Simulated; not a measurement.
# In2C2Sr, r2SCAN: a self-consistent calculation at fixed positions

Program: an electronic-structure code (development build), plane waves with its own PAW datasets. The cell is a known structure type with other elements put in, then strained and with its atoms displaced. It was generated, and needn't be a real material.

## Input

Lengths are in Å, energies in eV and positions fractional. Keys for the starting density, mixing and convergence are left out.

```yaml
crystal:
  lattice:
    - [3.957956, 0.003833, 0.064266]
    - [-1.975658, 3.547587, -0.057664]
    - [0.110701, -0.050782, 6.833417]
  atoms:
    - { symbol: In, position: [0.317551, 0.647992, 0.369846] }
    - { symbol: In, position: [0.685564, 0.344156, 0.616722] }
    - { symbol: C, position: [0.326447, 0.647952, 0.713244] }
    - { symbol: C, position: [0.669881, 0.317517, 0.265781] }
    - { symbol: Sr, position: [0.005922, 0.977082, 0.002908] }
kpoints:
  mp_grid: { grid: [5, 5, 3], shift: [0.5, 0.0, 0.5] }
magnetization:
  spin_polarized: false
scf:
  occupations: { method: fermi_dirac }
  lower_state_search: "off"
hamiltonian:
  pseudopotentials: { kind: paw }
  xc: r2scan
basis:
  ecutwfc: 500
```

## Result

- Free energy: -15279.2524 eV per cell, -3055.8505 eV per atom (its zero depends on the PAW datasets)
- Energy extrapolated to zero smearing: -15279.2519 eV per cell
- Valence electrons: 44
- k-points at the start of the run: 38
- Spin: not polarised

Electrons near each atom are the smooth valence density's integral over a sphere (radii in Å: In 1.40, C 1.06, Sr 1.40). The spheres may overlap, only waves up to 11 Å⁻¹ are summed, and the values aren't ionic charges.

| Atom | Electrons |
|---|---|
| In 1 | 11.61 |
| In 2 | 11.60 |
| C 3 | 3.52 |
| C 4 | 3.51 |
| Sr 5 | 8.03 |

Long-wave Fourier components of the smooth valence density, as its integral over the cell times exp(-iG·r), in electrons:

| h k l | d, Å | Re | Im |
|---|---|---|---|
| 0 0 1 | 6.830 | -9.24 | -0.92 |
| 0 1 0 | 3.549 | -7.39 | 0.22 |
| 1 0 0 | 3.459 | -4.10 | -0.17 |
| 1 -1 0 | 3.453 | -6.32 | -0.38 |
| 0 0 2 | 3.415 | 0.36 | -0.88 |
| 0 1 -1 | 3.168 | 7.21 | 1.03 |
| 0 1 1 | 3.131 | 16.3 | 0.97 |
| 1 -1 1 | 3.126 | 16.0 | -0.74 |
| 1 0 1 | 3.113 | 4.16 | -0.06 |
| 1 0 -1 | 3.060 | 15.0 | -0.62 |
| 1 -1 -1 | 3.038 | 5.59 | -1.23 |
| 0 1 -2 | 2.479 | 14.4 | 0.02 |
| 1 -1 2 | 2.472 | -4.67 | -1.22 |
| 1 0 2 | 2.457 | 15.4 | 0.68 |

This state isn't known to be the ground state.
